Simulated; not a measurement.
# Hg3Cr9Pd3, a composed functional: a self-consistent calculation at fixed positions

Program: an electronic-structure code (development build), plane waves with its own PAW datasets. The cell is a slab in vacuum. It was generated, and needn't be a real material.

## Input

Lengths are in Å, energies in eV and positions fractional. Keys for the starting density, mixing and convergence are left out.

```yaml
crystal:
  lattice:
    - [6.140971, 0.0, 0.0]
    - [1.453125, 3.857534, 0.0]
    - [0.0, 0.0, 27.89593287]
  atoms:
    - { symbol: Hg, position: [0.970376, 0.58728, 0.42728175] }
    - { symbol: Hg, position: [0.221457, 0.445889, 0.5648392] }
    - { symbol: Hg, position: [0.496663, 0.325276, 0.69529608] }
    - { symbol: Cr, position: [0.63087, 0.669628, 0.36719003] }
    - { symbol: Cr, position: [0.921153, 0.567209, 0.50439275] }
    - { symbol: Cr, position: [0.132695, 0.535288, 0.63617443] }
    - { symbol: Cr, position: [0.541621, 0.272219, 0.30470392] }
    - { symbol: Cr, position: [0.733419, 0.171964, 0.43662708] }
    - { symbol: Cr, position: [0.029035, 0.021699, 0.57868423] }
    - { symbol: Pd, position: [0.03474, 0.986852, 0.33089183] }
    - { symbol: Pd, position: [0.350226, 0.798476, 0.47242095] }
    - { symbol: Pd, position: [0.633319, 0.779115, 0.59507461] }
    - { symbol: Cr, position: [0.43976, 0.288497, 0.38404073] }
    - { symbol: Cr, position: [0.618597, 0.183782, 0.52823163] }
    - { symbol: Cr, position: [0.867417, 0.099732, 0.65888077] }
kpoints:
  mp_grid: { grid: [3, 5, 1], shift: [0.5, 0.5, 0.0] }
magnetization:
  spin_polarized: false
scf:
  occupations: { method: fermi_dirac, width: 0.0531 }
  lower_state_search: "off"
hamiltonian:
  pseudopotentials: { kind: paw }
  xc: { exchange: r2scan, correlation: pbesol }
efield:
  axis: 3
  dipole_correction: true
basis:
  ecutwfc: 500
```

## Result

- Free energy: -92954.4685 eV per cell, -6196.9646 eV per atom (its zero depends on the PAW datasets)
- Energy extrapolated to zero smearing: -92954.3732 eV per cell
- Valence electrons: 240
- k-points at the start of the run: 8
- Spin: not polarised

Electrons near each atom are the smooth valence density's integral over a sphere (radii in Å: Hg 1.40, Cr 1.40, Pd 1.40). The spheres may overlap, only waves up to 11 Å⁻¹ are summed, and the values aren't ionic charges.

| Atom | Electrons |
|---|---|
| Hg 1 | 19.06 |
| Hg 2 | 19.44 |
| Hg 3 | 18.65 |
| Cr 4 | 13.31 |
| Cr 5 | 13.59 |
| Cr 6 | 13.93 |
| Cr 7 | 12.98 |
| Cr 8 | 13.52 |
| Cr 9 | 13.64 |
| Pd 10 | 16.92 |
| Pd 11 | 17.00 |
| Pd 12 | 17.13 |
| Cr 13 | 13.59 |
| Cr 14 | 13.19 |
| Cr 15 | 13.26 |

Long-wave Fourier components of the smooth valence density, as its integral over the cell times exp(-iG·r), in electrons:

| h k l | d, Å | Re | Im |
|---|---|---|---|
| 0 0 1 | 27.896 | -178 | 2.73 |
| 0 0 2 | 13.948 | 49.7 | -3.76 |
| 0 0 3 | 9.299 | 35.4 | 4.42 |
| 0 0 4 | 6.974 | -35.3 | -6.10 |
| 1 0 0 | 5.747 | -4.01 | 13.3 |
| 1 0 1 | 5.629 | 1.82 | -6.05 |
| 1 0 -1 | 5.629 | -11.7 | -11.4 |
| 0 0 5 | 5.579 | -0.13 | 6.34 |
| 1 0 2 | 5.313 | 5.33 | -10.1 |
| 1 0 -2 | 5.313 | 28.1 | 8.96 |
| 1 0 3 | 4.888 | 3.59 | 19.6 |
| 1 0 -3 | 4.888 | -22.7 | -7.32 |
| 0 0 6 | 4.649 | 7.61 | -1.68 |
| 1 0 4 | 4.435 | -22.2 | -9.00 |

This state isn't known to be the ground state.
